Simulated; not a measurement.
# Sn2Zn2Sb4, PBE: a self-consistent calculation at fixed positions

Program: an electronic-structure code (development build), plane waves with its own PAW datasets. The cell is a known structure type with other elements put in, at an estimated volume. It was generated, and needn't be a real material.

## Input

Lengths are in Å, energies in eV and positions fractional. Keys for the starting density, mixing and convergence are left out.

```yaml
crystal:
  lattice:
    - [5.023057, 4.054533, 0.0]
    - [5.023057, -4.054533, 0.0]
    - [0.0, 0.0, -6.011144]
  atoms:
    - { symbol: Sn, position: [0.76858, 0.23142, 0.75] }
    - { symbol: Sn, position: [0.23142, 0.76858, 0.25] }
    - { symbol: Zn, position: [0.5, 0.5, 0.0] }
    - { symbol: Zn, position: [0.5, 0.5, 0.5] }
    - { symbol: Sb, position: [0.31534, 0.03424, 0.75] }
    - { symbol: Sb, position: [0.68466, 0.96576, 0.25] }
    - { symbol: Sb, position: [0.03424, 0.31534, 0.25] }
    - { symbol: Sb, position: [0.96576, 0.68466, 0.75] }
kpoints:
  mp_grid: { grid: [3, 3, 3], shift: [0.0, 0.0, 0.5] }
magnetization:
  spin_polarized: false
scf:
  occupations: { method: fermi_dirac }
  lower_state_search: "off"
hamiltonian:
  pseudopotentials: { kind: paw }
  xc: pbe
basis:
  ecutwfc: 420
```

## Result

- Free energy: -44621.0463 eV per cell, -5577.6308 eV per atom (its zero depends on the PAW datasets)
- Energy extrapolated to zero smearing: -44620.9302 eV per cell
- Valence electrons: 112
- k-points at the start of the run: 8
- Spin: not polarised

Electrons near each atom are the smooth valence density's integral over a sphere (radii in Å: Sn 1.40, Zn 1.40, Sb 1.40). The spheres may overlap, only waves up to 11 Å⁻¹ are summed, and the values aren't ionic charges.

| Atom | Electrons |
|---|---|
| Sn 1 | 12.15 |
| Sn 2 | 12.15 |
| Zn 3 | 11.08 |
| Zn 4 | 11.08 |
| Sb 5 | 12.83 |
| Sb 6 | 12.83 |
| Sb 7 | 12.83 |
| Sb 8 | 12.83 |

Long-wave Fourier components of the smooth valence density, as its integral over the cell times exp(-iG·r), in electrons:

| h k l | d, Å | Re | Im |
|---|---|---|---|
| 0 1 0 | 6.310 | -3.94 | 0.00 |
| 1 0 0 | 6.310 | -3.94 | 0.00 |
| 1 1 0 | 5.023 | 14.8 | 0.00 |
| 0 1 1 | 4.352 | 4.88 | 0.00 |
| 0 1 -1 | 4.352 | -4.88 | 0.00 |
| 1 0 1 | 4.352 | -4.88 | 0.00 |
| 1 0 -1 | 4.352 | 4.88 | 0.00 |
| 1 -1 0 | 4.054 | -8.65 | 0.00 |
| 1 -1 1 | 3.361 | 33.6 | 0.00 |
| 1 -1 -1 | 3.361 | -33.6 | 0.00 |
| 0 2 0 | 3.155 | 4.94 | 0.00 |
| 2 0 0 | 3.155 | 4.94 | 0.00 |
| 1 2 0 | 3.095 | -37.9 | 0.00 |
| 2 1 0 | 3.095 | -37.9 | 0.00 |

This state isn't known to be the ground state.
